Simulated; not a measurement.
# Mg6Sb4, r2SCAN: a self-consistent calculation at fixed positions

Program: an electronic-structure code (development build), plane waves with its own PAW datasets. The cell is a known structure type with other elements put in, at an estimated volume, with no exact symmetry. It was generated, and needn't be a real material.

## Input

Lengths are in Å, energies in eV and positions fractional. Keys for the starting density, mixing and convergence are left out.

```yaml
crystal:
  lattice:
    - [6.6894028, 3.83536883, -0.02383848]
    - [-2.26643334, 3.89881843, 0.00104983]
    - [-0.01967446, -0.00944241, 7.07428762]
  atoms:
    - { symbol: Mg, position: [0.162663, 0.464554, 0.627694] }
    - { symbol: Mg, position: [0.664886, 0.003587, 0.631443] }
    - { symbol: Mg, position: [0.332173, 0.987232, 0.351992] }
    - { symbol: Mg, position: [0.836571, 0.520317, 0.367079] }
    - { symbol: Sb, position: [0.183469, 0.486433, 0.236956] }
    - { symbol: Sb, position: [0.656444, 0.975259, 0.236085] }
    - { symbol: Sb, position: [0.343323, 0.996365, 0.764622] }
    - { symbol: Sb, position: [0.840501, 0.489696, 0.769835] }
    - { symbol: Mg, position: [0.00149, 0.000852, 0.994327] }
    - { symbol: Mg, position: [0.496361, 0.488466, 0.987219] }
kpoints:
  mp_grid: { grid: [3, 4, 3], shift: [0.0, 0.5, 0.0] }
magnetization:
  spin_polarized: false
scf:
  occupations: { method: fermi_dirac }
  lower_state_search: "off"
hamiltonian:
  pseudopotentials: { kind: paw }
  xc: r2scan
basis:
  ecutwfc: 500
```

## Result

- Free energy: -37559.3862 eV per cell, -3755.9386 eV per atom (its zero depends on the PAW datasets)
- Energy extrapolated to zero smearing: -37559.3843 eV per cell
- Valence electrons: 120
- k-points at the start of the run: 18
- Spin: not polarised

Electrons near each atom are the smooth valence density's integral over a sphere (radii in Å: Mg 1.40, Sb 1.40). The spheres may overlap, only waves up to 11 Å⁻¹ are summed, and the values aren't ionic charges.

| Atom | Electrons |
|---|---|
| Mg 1 | 9.01 |
| Mg 2 | 9.02 |
| Mg 3 | 9.10 |
| Mg 4 | 8.96 |
| Sb 5 | 13.40 |
| Sb 6 | 13.38 |
| Sb 7 | 13.37 |
| Sb 8 | 13.37 |
| Mg 9 | 8.67 |
| Mg 10 | 8.72 |

Long-wave Fourier components of the smooth valence density, as its integral over the cell times exp(-iG·r), in electrons:

| h k l | d, Å | Re | Im |
|---|---|---|---|
| 1 0 0 | 7.711 | -1.94 | -1.36 |
| 0 0 1 | 7.074 | -0.79 | 0.17 |
| 1 0 -1 | 5.229 | 1.22 | -1.69 |
| 1 0 1 | 5.197 | -2.31 | 1.04 |
| 0 1 0 | 4.510 | 0.19 | -0.62 |
| 1 -1 0 | 3.903 | -19.4 | 2.50 |
| 1 1 0 | 3.883 | -25.5 | -1.34 |
| 2 0 0 | 3.855 | -19.5 | 1.82 |
| 0 1 1 | 3.803 | 4.13 | -0.74 |
| 0 1 -1 | 3.802 | -3.57 | 0.10 |
| 0 0 2 | 3.537 | -28.8 | 2.40 |
| 1 -1 -1 | 3.422 | 7.07 | 0.77 |
| 1 -1 1 | 3.412 | 36.4 | -3.79 |
| 1 1 -1 | 3.408 | 9.35 | -1.90 |

This state isn't known to be the ground state.
